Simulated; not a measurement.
# O6W2, a composed functional: a self-consistent calculation at fixed positions

Program: an electronic-structure code (development build), plane waves with its own PAW datasets. The cell matches entry 1521534 of the Crystallography Open Database, at 1.000 times its volume per atom.

## Input

Lengths are in Å, energies in eV and positions fractional. Keys for the starting density, mixing and convergence are left out.

```yaml
crystal:
  lattice:
    - [5.558, 0.0, 0.0]
    - [0.0, 5.558, 0.0]
    - [0.0, 0.0, 3.745]
  atoms:
    - { symbol: O, position: [0.25, 0.25, 0.478] }
    - { symbol: O, position: [0.75, 0.75, 0.522] }
    - { symbol: W, position: [0.25, 0.25, 0.9271], spin: 1.0 }
    - { symbol: W, position: [0.75, 0.75, 0.0729], spin: 1.0 }
    - { symbol: O, position: [0.0, 0.0, 0.0] }
    - { symbol: O, position: [0.5, 0.0, 0.0] }
    - { symbol: O, position: [0.5, 0.5, 0.0] }
    - { symbol: O, position: [0.0, 0.5, 0.0] }
kpoints:
  mp_grid: { grid: [3, 3, 5], shift: [0.0, 0.0, 0.5] }
magnetization:
  spin_polarized: true
scf:
  occupations: { method: fermi_dirac }
hamiltonian:
  pseudopotentials: { kind: paw }
  xc: { exchange: r2scan, correlation: pbesol }
basis:
  ecutwfc: 500
```

## Result

- Free energy: -24240.7784 eV per cell, -3030.0973 eV per atom (its zero depends on the PAW datasets)
- Energy extrapolated to zero smearing: -24240.7759 eV per cell
- Valence electrons: 64
- k-points at the start of the run: 9
- Spin: collinear, with every site's spin moment under 0.01 μB

Electrons near each atom are the smooth valence density's integral over a sphere (radii in Å: O 0.95, W 1.40). The spheres may overlap, only waves up to 11 Å⁻¹ are summed, and the values aren't ionic charges.

| Atom | Electrons |
|---|---|
| O 1 | 5.97 |
| O 2 | 5.97 |
| W 3 | 13.35 |
| W 4 | 13.35 |
| O 5 | 5.75 |
| O 6 | 5.75 |
| O 7 | 5.75 |
| O 8 | 5.75 |

Long-wave Fourier components of the smooth valence density, as its integral over the cell times exp(-iG·r), in electrons:

| h k l | d, Å | Re | Im |
|---|---|---|---|
| 1 1 0 | 3.930 | -27.9 | 0.00 |
| 1 -1 0 | 3.930 | 27.9 | 0.00 |
| 0 0 1 | 3.745 | 25.7 | 0.00 |
| 0 1 1 | 3.106 | 5.27 | 0.00 |
| 0 1 -1 | 3.106 | -5.27 | 0.00 |
| 1 0 1 | 3.106 | 5.27 | 0.00 |
| 1 0 -1 | 3.106 | -5.27 | 0.00 |
| 0 2 0 | 2.779 | -4.33 | 0.00 |
| 2 0 0 | 2.779 | -4.33 | 0.00 |
| 1 1 1 | 2.711 | -2.89 | 0.00 |
| 1 1 -1 | 2.711 | -2.89 | 0.00 |
| 1 -1 1 | 2.711 | 2.89 | 0.00 |
| 1 -1 -1 | 2.711 | 2.89 | 0.00 |
| 0 2 1 | 2.232 | 12.3 | 0.00 |

This state isn't known to be the ground state.
